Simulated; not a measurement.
# BaEr2CoSeS4, PBE: a self-consistent calculation at fixed positions

Program: an electronic-structure code (development build), plane waves with its own PAW datasets. The cell is a crystal's, with a point defect. It was generated, and needn't be a real material.

## Input

Lengths are in Å, energies in eV and positions fractional. Keys for the starting density, mixing and convergence are left out.

```yaml
crystal:
  lattice:
    - [0.020224, 6.512029, 0.027356]
    - [4.249575, 0.013088, 0.019419]
    - [2.105202, 3.235485, -6.447515]
  atoms:
    - { symbol: Ba, position: [0.991717, 0.992503, 0.022904] }
    - { symbol: Er, position: [0.692684, 0.171857, 0.590993] }
    - { symbol: Er, position: [0.29447, 0.785081, 0.423041] }
    - { symbol: Co, position: [0.503066, 0.473265, 0.003312] }
    - { symbol: Se, position: [0.498783, 0.992773, 0.009267] }
    - { symbol: S, position: [0.12458, 0.347018, 0.305818] }
    - { symbol: S, position: [0.603847, 0.342459, 0.291872] }
    - { symbol: S, position: [0.902464, 0.635137, 0.714304] }
    - { symbol: S, position: [0.422379, 0.602418, 0.696248] }
kpoints:
  mp_grid: { grid: [3, 5, 3], shift: [0.5, 0.5, 0.0] }
magnetization:
  spin_polarized: false
scf:
  occupations: { method: fermi_dirac }
  lower_state_search: "off"
hamiltonian:
  pseudopotentials: { kind: paw }
  xc: pbe
basis:
  ecutwfc: 420
```

## Result

- Free energy: -44336.2704 eV per cell, -4926.2523 eV per atom (its zero depends on the PAW datasets)
- Energy extrapolated to zero smearing: -44335.7277 eV per cell
- Valence electrons: 111
- k-points at the start of the run: 23
- Spin: not polarised

Electrons near each atom are the smooth valence density's integral over a sphere (radii in Å: Ba 1.40, Er 1.40, Co 1.39, Se 1.40, S 1.32). The spheres may overlap, only waves up to 11 Å⁻¹ are summed, and the values aren't ionic charges.

| Atom | Electrons |
|---|---|
| Ba 1 | 7.38 |
| Er 2 | 20.22 |
| Er 3 | 20.28 |
| Co 4 | 17.22 |
| Se 5 | 15.73 |
| S 6 | 5.45 |
| S 7 | 5.50 |
| S 8 | 5.43 |
| S 9 | 5.52 |

Long-wave Fourier components of the smooth valence density, as its integral over the cell times exp(-iG·r), in electrons:

| h k l | d, Å | Re | Im |
|---|---|---|---|
| 0 0 1 | 6.471 | -2.06 | -0.69 |
| 1 0 0 | 5.837 | -35.4 | 0.12 |
| 1 0 1 | 5.798 | -31.1 | 1.60 |
| 0 1 0 | 4.048 | 5.72 | -1.13 |
| 0 1 1 | 4.026 | 1.49 | -3.02 |
| 1 0 -1 | 3.610 | 3.86 | 2.29 |
| 1 0 2 | 3.583 | 1.08 | 0.43 |
| 1 1 1 | 3.569 | -25.6 | -2.69 |
| 1 -1 0 | 3.549 | -24.8 | 0.66 |
| 2 0 1 | 3.256 | 46.8 | 1.94 |
| 0 0 2 | 3.235 | 33.1 | -4.06 |
| 1 1 0 | 3.141 | 28.1 | 6.45 |
| 1 -1 1 | 3.115 | 29.7 | -5.42 |
| 1 1 2 | 3.109 | 32.7 | 2.12 |

This state isn't known to be the ground state.
